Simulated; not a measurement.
# P12Rh4, PBE: a self-consistent calculation at fixed positions

Program: an electronic-structure code (development build), plane waves with its own PAW datasets. The cell is a known structure type with other elements put in, then strained and with its atoms displaced. It was generated, and needn't be a real material.

## Input

Lengths are in Å, energies in eV and positions fractional. Keys for the starting density, mixing and convergence are left out.

```yaml
crystal:
  lattice:
    - [-3.861281, 3.913489, 3.825235]
    - [3.855668, -3.847251, 3.753384]
    - [3.844036, 3.830006, -3.758997]
  atoms:
    - { symbol: P, position: [0.497067, 0.16374, 0.35594] }
    - { symbol: P, position: [0.804748, 0.156586, 0.653136] }
    - { symbol: P, position: [0.510496, 0.846243, 0.656612] }
    - { symbol: P, position: [0.195879, 0.85575, 0.344176] }
    - { symbol: P, position: [0.360173, 0.494792, 0.153602] }
    - { symbol: P, position: [0.659007, 0.793652, 0.138417] }
    - { symbol: P, position: [0.645005, 0.500001, 0.850775] }
    - { symbol: P, position: [0.350093, 0.231731, 0.863309] }
    - { symbol: P, position: [0.153755, 0.347597, 0.494913] }
    - { symbol: P, position: [0.166192, 0.659096, 0.791502] }
    - { symbol: P, position: [0.860431, 0.670892, 0.513242] }
    - { symbol: P, position: [0.852215, 0.344774, 0.199388] }
    - { symbol: Rh, position: [0.497505, 0.491854, 0.484293] }
    - { symbol: Rh, position: [0.001052, 0.002742, 0.508401] }
    - { symbol: Rh, position: [0.49037, 0.000547, 0.999301] }
    - { symbol: Rh, position: [0.996064, 0.504582, 0.991136] }
kpoints:
  mp_grid: { grid: [4, 4, 4], shift: [0.5, 0.0, 0.5] }
magnetization:
  spin_polarized: false
scf:
  occupations: { method: fermi_dirac }
  lower_state_search: "off"
hamiltonian:
  pseudopotentials: { kind: paw }
  xc: pbe
basis:
  ecutwfc: 420
```

## Result

- Free energy: -34683.8101 eV per cell, -2167.7381 eV per atom (its zero depends on the PAW datasets)
- Energy extrapolated to zero smearing: -34683.7972 eV per cell
- Valence electrons: 128
- k-points at the start of the run: 32
- Spin: not polarised

Electrons near each atom are the smooth valence density's integral over a sphere (radii in Å: P 1.39, Rh 1.40). The spheres may overlap, only waves up to 11 Å⁻¹ are summed, and the values aren't ionic charges.

| Atom | Electrons |
|---|---|
| P 1 | 5.47 |
| P 2 | 5.26 |
| P 3 | 5.11 |
| P 4 | 5.11 |
| P 5 | 5.45 |
| P 6 | 5.13 |
| P 7 | 5.32 |
| P 8 | 5.36 |
| P 9 | 5.29 |
| P 10 | 5.41 |
| P 11 | 5.39 |
| P 12 | 5.10 |
| Rh 13 | 17.73 |
| Rh 14 | 17.58 |
| Rh 15 | 17.42 |
| Rh 16 | 17.32 |

Long-wave Fourier components of the smooth valence density, as the integral over the cell of the density times exp(-iG·r), in electrons:

| h k l | d, Å | Re | Im |
|---|---|---|---|
| 1 -1 0 | 5.472 | -2.81 | -1.83 |
| 1 0 0 | 5.463 | -5.03 | -0.94 |
| 0 0 1 | 5.447 | -4.54 | 0.48 |
| 1 0 -1 | 5.405 | -5.16 | -2.55 |
| 0 1 0 | 5.397 | -5.43 | -0.87 |
| 0 1 -1 | 5.369 | -4.31 | 0.12 |
| 1 -1 1 | 3.871 | -47.4 | -2.52 |
| 1 -1 -1 | 3.850 | -45.6 | 0.60 |
| 1 1 -1 | 3.789 | -46.3 | -0.56 |
| 2 -1 0 | 3.171 | -3.56 | 0.58 |
| 1 0 1 | 3.159 | -3.45 | 2.14 |
| 2 -1 -1 | 3.153 | -3.56 | -1.45 |
| 0 1 1 | 3.141 | -3.53 | 1.91 |
| 2 0 -1 | 3.134 | -3.18 | 1.96 |

This state isn't known to be the ground state.
